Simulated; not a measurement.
# Au3Pr3In3, PBE: a self-consistent calculation at fixed positions

Program: an electronic-structure code (development build), plane waves with its own PAW datasets. The cell is a slab in vacuum. It was generated, and needn't be a real material.

## Input

Lengths are in Å, energies in eV and positions fractional. Keys for the starting density, mixing and convergence are left out.

```yaml
crystal:
  lattice:
    - [4.119935, 0.0, 0.0]
    - [0.026062, 7.55042, 0.0]
    - [0.0, 0.0, 22.06120636]
  atoms:
    - { symbol: Au, position: [0.966412, 0.927122, 0.58845158] }
    - { symbol: Au, position: [0.00459, 0.441933, 0.48478254] }
    - { symbol: Au, position: [0.528739, 0.936833, 0.39134511] }
    - { symbol: Pr, position: [0.511768, 0.539562, 0.38685744] }
    - { symbol: Pr, position: [0.550825, 0.147875, 0.51239787] }
    - { symbol: Pr, position: [0.512395, 0.657153, 0.55823097] }
    - { symbol: In, position: [0.017107, 0.177367, 0.38529171] }
    - { symbol: In, position: [0.99893, 0.31242, 0.61470829] }
    - { symbol: In, position: [0.023066, 0.808778, 0.46119748] }
kpoints:
  mp_grid: { grid: [5, 3, 1], shift: [0.0, 0.0, 0.0] }
magnetization:
  spin_polarized: false
scf:
  occupations: { method: fermi_dirac, width: 0.0197 }
  lower_state_search: "off"
hamiltonian:
  pseudopotentials: { kind: paw }
  xc: pbe
efield:
  axis: 3
  dipole_correction: true
basis:
  ecutwfc: 420
```

## Result

- Free energy: -77044.5605 eV per cell, -8560.5067 eV per atom (its zero depends on the PAW datasets)
- Energy extrapolated to zero smearing: -77044.5144 eV per cell
- Valence electrons: 135
- k-points at the start of the run: 8
- Spin: not polarised

Electrons near each atom are the smooth valence density's integral over a sphere (radii in Å: Au 1.40, Pr 1.40, In 1.40). The spheres may overlap, only waves up to 11 Å⁻¹ are summed, and the values aren't ionic charges.

| Atom | Electrons |
|---|---|
| Au 1 | 17.87 |
| Au 2 | 17.97 |
| Au 3 | 17.94 |
| Pr 4 | 10.42 |
| Pr 5 | 10.45 |
| Pr 6 | 10.45 |
| In 7 | 11.50 |
| In 8 | 11.39 |
| In 9 | 11.66 |

Long-wave Fourier components of the smooth valence density, as its integral over the cell times exp(-iG·r), in electrons:

| h k l | d, Å | Re | Im |
|---|---|---|---|
| 0 0 1 | 22.061 | -115 | -9.58 |
| 0 0 2 | 11.031 | 66.6 | 12.8 |
| 0 1 0 | 7.550 | 10.4 | 0.84 |
| 0 0 3 | 7.354 | -12.7 | -7.96 |
| 0 1 1 | 7.144 | -5.48 | -4.48 |
| 0 1 -1 | 7.144 | -8.53 | 0.54 |
| 0 1 2 | 6.231 | -3.53 | 6.72 |
| 0 1 -2 | 6.231 | 0.03 | 1.33 |
| 0 0 4 | 5.515 | -23.4 | -1.10 |
| 0 1 3 | 5.268 | 12.7 | -3.99 |
| 0 1 -3 | 5.268 | 11.9 | -4.40 |
| 0 1 4 | 4.454 | -18.9 | -4.39 |
| 0 1 -4 | 4.454 | -22.0 | 5.45 |
| 0 0 5 | 4.412 | 31.5 | 7.98 |

This state isn't known to be the ground state.
